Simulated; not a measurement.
# Tl2Ba3Cl2F5, r2SCAN: a self-consistent calculation at fixed positions

Program: an electronic-structure code (development build), plane waves with its own PAW datasets. The cell is a known structure type with other elements put in, at an estimated volume. It was generated, and needn't be a real material.

## Input

Lengths are in Å, energies in eV and positions fractional. Keys for the starting density, mixing and convergence are left out.

```yaml
crystal:
  lattice:
    - [0.0, 4.379126, 0.0]
    - [4.379126, 0.0, 0.0]
    - [2.189563, 2.189563, -12.768717]
  atoms:
    - { symbol: Tl, position: [0.5828, 0.5828, 0.8344] }
    - { symbol: Tl, position: [0.4172, 0.4172, 0.1656] }
    - { symbol: Ba, position: [0.0, 0.0, 0.0] }
    - { symbol: Ba, position: [0.1643, 0.1643, 0.6714] }
    - { symbol: Ba, position: [0.8357, 0.8357, 0.3286] }
    - { symbol: Cl, position: [0.7095, 0.7095, 0.581] }
    - { symbol: Cl, position: [0.2905, 0.2905, 0.419] }
    - { symbol: F, position: [0.5, 0.5, 0.0] }
    - { symbol: F, position: [0.5907, 0.0907, 0.8186] }
    - { symbol: F, position: [0.0907, 0.5907, 0.8186] }
    - { symbol: F, position: [0.4093, 0.9093, 0.1814] }
    - { symbol: F, position: [0.9093, 0.4093, 0.1814] }
kpoints:
  mp_grid: { grid: [4, 4, 2], shift: [0.5, 0.5, 0.5] }
magnetization:
  spin_polarized: false
scf:
  occupations: { method: fermi_dirac, width: 0.021 }
  lower_state_search: "off"
hamiltonian:
  pseudopotentials: { kind: paw }
  xc: r2scan
basis:
  ecutwfc: 500
```

## Result

- Free energy: -47038.2119 eV per cell, -3919.8510 eV per atom (its zero depends on the PAW datasets)
- Energy extrapolated to zero smearing: -47038.2074 eV per cell
- Valence electrons: 105
- k-points at the start of the run: 10
- Spin: not polarised

Electrons near each atom are the smooth valence density's integral over a sphere (radii in Å: Tl 1.40, Ba 1.40, Cl 1.28, F 0.96). The spheres may overlap, only waves up to 11 Å⁻¹ are summed, and the values aren't ionic charges.

| Atom | Electrons |
|---|---|
| Tl 1 | 11.66 |
| Tl 2 | 11.66 |
| Ba 3 | 7.37 |
| Ba 4 | 7.32 |
| Ba 5 | 7.32 |
| Cl 6 | 6.24 |
| Cl 7 | 6.24 |
| F 8 | 6.79 |
| F 9 | 6.78 |
| F 10 | 6.78 |
| F 11 | 6.78 |
| F 12 | 6.78 |

Long-wave Fourier components of the smooth valence density, as its integral over the cell times exp(-iG·r), in electrons:

| h k l | d, Å | Re | Im |
|---|---|---|---|
| 0 0 1 | 12.769 | 19.8 | 0.00 |
| 0 0 2 | 6.384 | -16.0 | 0.00 |
| 0 1 0 | 4.316 | -13.8 | 0.00 |
| 0 1 1 | 4.316 | -13.8 | 0.00 |
| 1 0 0 | 4.316 | -13.8 | 0.00 |
| 1 0 1 | 4.316 | -13.8 | 0.00 |
| 0 0 3 | 4.256 | -20.4 | 0.00 |
| 0 1 2 | 3.894 | -4.62 | 0.00 |
| 0 1 -1 | 3.894 | -4.62 | 0.00 |
| 1 0 2 | 3.894 | -4.62 | 0.00 |
| 1 0 -1 | 3.894 | -4.62 | 0.00 |
| 0 1 3 | 3.325 | 7.37 | 0.00 |
| 0 1 -2 | 3.325 | 7.37 | 0.00 |
| 1 0 3 | 3.325 | 7.37 | 0.00 |

This state isn't known to be the ground state.
